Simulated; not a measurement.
# AgO6Gd3, PBE: a self-consistent calculation at fixed positions

Program: an electronic-structure code (development build), plane waves with its own PAW datasets. The system is an isolated atom, molecule or cluster in a periodic box.

## Input

Lengths are in Å, energies in eV and positions fractional. Keys for the starting density, mixing and convergence are left out.

```yaml
crystal:
  lattice:
    - [18.606833, 0.0, 0.0]
    - [0.0, 18.606833, 0.0]
    - [0.0, 0.0, 18.606833]
  atoms:
    - { symbol: Ag, position: [0.5, 0.5, 0.5] }
    - { symbol: O, position: [0.5, 0.5, 0.380276591] }
    - { symbol: Gd, position: [0.500009289, 0.60726998, 0.322052009] }
    - { symbol: O, position: [0.407106062, 0.660896925, 0.380276591] }
    - { symbol: O, position: [0.407106062, 0.553643035, 0.263827426] }
    - { symbol: Gd, position: [0.407115351, 0.446373055, 0.322052009] }
    - { symbol: O, position: [0.314212124, 0.5, 0.380276591] }
    - { symbol: O, position: [0.592893938, 0.660896925, 0.380276591] }
    - { symbol: Gd, position: [0.592903228, 0.446373055, 0.322052009] }
    - { symbol: O, position: [0.685787876, 0.5, 0.380276591] }
kpoints:
  mp_grid: { grid: [1, 1, 1], shift: [0.0, 0.0, 0.0] }
magnetization:
  spin_polarized: false
scf:
  occupations: { method: fermi_dirac }
  lower_state_search: "off"
hamiltonian:
  pseudopotentials: { kind: paw }
  xc: pbe
basis:
  ecutwfc: 420
```

## Result

- Free energy: -38960.9900 eV per cell, -3896.0990 eV per atom (its zero depends on the PAW datasets)
- Energy extrapolated to zero smearing: -38959.7735 eV per cell
- Valence electrons: 109
- k-points at the start of the run: 1
- Spin: not polarised

Electrons near each atom are the smooth valence density's integral over a sphere (radii in Å: Ag 1.40, O 0.95, Gd 1.40). The spheres may overlap, only waves up to 11 Å⁻¹ are summed, and the values aren't ionic charges.

| Atom | Electrons |
|---|---|
| Ag 1 | 17.75 |
| O 2 | 5.65 |
| Gd 3 | 15.91 |
| O 4 | 5.29 |
| O 5 | 5.45 |
| Gd 6 | 15.93 |
| O 7 | 5.31 |
| O 8 | 5.31 |
| Gd 9 | 15.90 |
| O 10 | 5.34 |

Long-wave Fourier components of the smooth valence density, as its integral over the cell times exp(-iG·r), in electrons:

| h k l | d, Å | Re | Im |
|---|---|---|---|
| 0 0 1 | 18.607 | -64.6 | -73.9 |
| 0 1 0 | 18.607 | -95.7 | 12.3 |
| 1 0 0 | 18.607 | -91.0 | -3.45 |
| 0 1 1 | 13.157 | 65.9 | 56.0 |
| 0 1 -1 | 13.157 | 48.3 | -71.3 |
| 1 0 1 | 13.157 | 50.7 | 60.5 |
| 1 0 -1 | 13.157 | 57.5 | -60.0 |
| 1 1 0 | 13.157 | 80.6 | -8.56 |
| 1 -1 0 | 13.157 | 78.3 | 15.0 |
| 1 1 1 | 10.743 | -53.2 | -45.5 |
| 1 1 -1 | 10.743 | -42.1 | 59.3 |
| 1 -1 1 | 10.743 | -35.6 | -57.4 |
| 1 -1 -1 | 10.743 | -59.5 | 42.8 |
| 0 0 2 | 9.303 | -16.1 | 70.4 |

This state isn't known to be the ground state.
